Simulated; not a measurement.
# La4S8Cu3, LDA: a self-consistent calculation at fixed positions

Program: an electronic-structure code (development build), plane waves with its own PAW datasets. The cell is a crystal's, with a point defect. It was generated, and needn't be a real material.

## Input

Lengths are in Å, energies in eV and positions fractional. Keys for the starting density, mixing and convergence are left out.

```yaml
crystal:
  lattice:
    - [6.730994, 0.030825, 0.025968]
    - [0.034047, 7.147964, 0.077996]
    - [-1.042895, 0.068135, 6.884734]
  atoms:
    - { symbol: La, position: [0.815644, 0.081178, 0.128564] }
    - { symbol: La, position: [0.199141, 0.540334, 0.333485] }
    - { symbol: La, position: [0.153205, 0.95387, 0.777309] }
    - { symbol: La, position: [0.826841, 0.434293, 0.723828] }
    - { symbol: S, position: [0.384579, 0.578254, 0.706191] }
    - { symbol: S, position: [0.576844, 0.102162, 0.767342] }
    - { symbol: S, position: [0.593824, 0.418311, 0.313251] }
    - { symbol: S, position: [0.406136, 0.93208, 0.204995] }
    - { symbol: Cu, position: [0.594767, 0.655702, 0.073894] }
    - { symbol: Cu, position: [0.608289, 0.878855, 0.54901] }
    - { symbol: Cu, position: [0.438364, 0.31943, 0.972526] }
    - { symbol: S, position: [0.07211, 0.235104, 0.496473] }
    - { symbol: S, position: [0.899572, 0.702519, 0.04195] }
    - { symbol: S, position: [0.926059, 0.770229, 0.502781] }
    - { symbol: S, position: [0.10727, 0.248631, 0.006875] }
kpoints:
  mp_grid: { grid: [3, 3, 3], shift: [0.0, 0.5, 0.0] }
magnetization:
  spin_polarized: false
scf:
  occupations: { method: fermi_dirac }
  lower_state_search: "off"
hamiltonian:
  pseudopotentials: { kind: paw }
  xc: lda
basis:
  ecutwfc: 420
```

## Result

- Free energy: -50947.8621 eV per cell, -3396.5241 eV per atom (its zero depends on the PAW datasets)
- Energy extrapolated to zero smearing: -50947.7472 eV per cell
- Valence electrons: 149
- k-points at the start of the run: 14
- Spin: not polarised

Electrons near each atom are the smooth valence density's integral over a sphere (radii in Å: La 1.40, S 1.32, Cu 1.40). The spheres may overlap, only waves up to 11 Å⁻¹ are summed, and the values aren't ionic charges.

| Atom | Electrons |
|---|---|
| La 1 | 8.29 |
| La 2 | 8.27 |
| La 3 | 8.25 |
| La 4 | 8.19 |
| S 5 | 5.24 |
| S 6 | 5.40 |
| S 7 | 5.28 |
| S 8 | 5.16 |
| Cu 9 | 18.64 |
| Cu 10 | 18.41 |
| Cu 11 | 18.51 |
| S 12 | 5.41 |
| S 13 | 5.49 |
| S 14 | 5.42 |
| S 15 | 5.54 |

Long-wave Fourier components of the smooth valence density, as its integral over the cell times exp(-iG·r), in electrons:

| h k l | d, Å | Re | Im |
|---|---|---|---|
| 0 1 0 | 7.146 | -5.64 | 6.56 |
| 0 0 1 | 6.888 | 16.6 | 2.57 |
| 1 0 0 | 6.659 | -29.6 | 13.6 |
| 1 0 -1 | 5.180 | -16.5 | -4.51 |
| 0 1 1 | 5.013 | -8.80 | -7.70 |
| 0 1 -1 | 4.907 | -21.6 | -24.2 |
| 1 1 0 | 4.902 | -10.8 | -1.40 |
| 1 -1 0 | 4.842 | 22.0 | 11.6 |
| 1 0 1 | 4.472 | -12.7 | -1.61 |
| 1 -1 -1 | 4.207 | 15.8 | -14.4 |
| 1 1 -1 | 4.181 | 14.0 | 3.30 |
| 1 1 1 | 3.829 | 14.1 | -1.36 |
| 1 -1 1 | 3.753 | 35.1 | -25.2 |
| 0 2 0 | 3.573 | -6.24 | 10.3 |

This state isn't known to be the ground state.
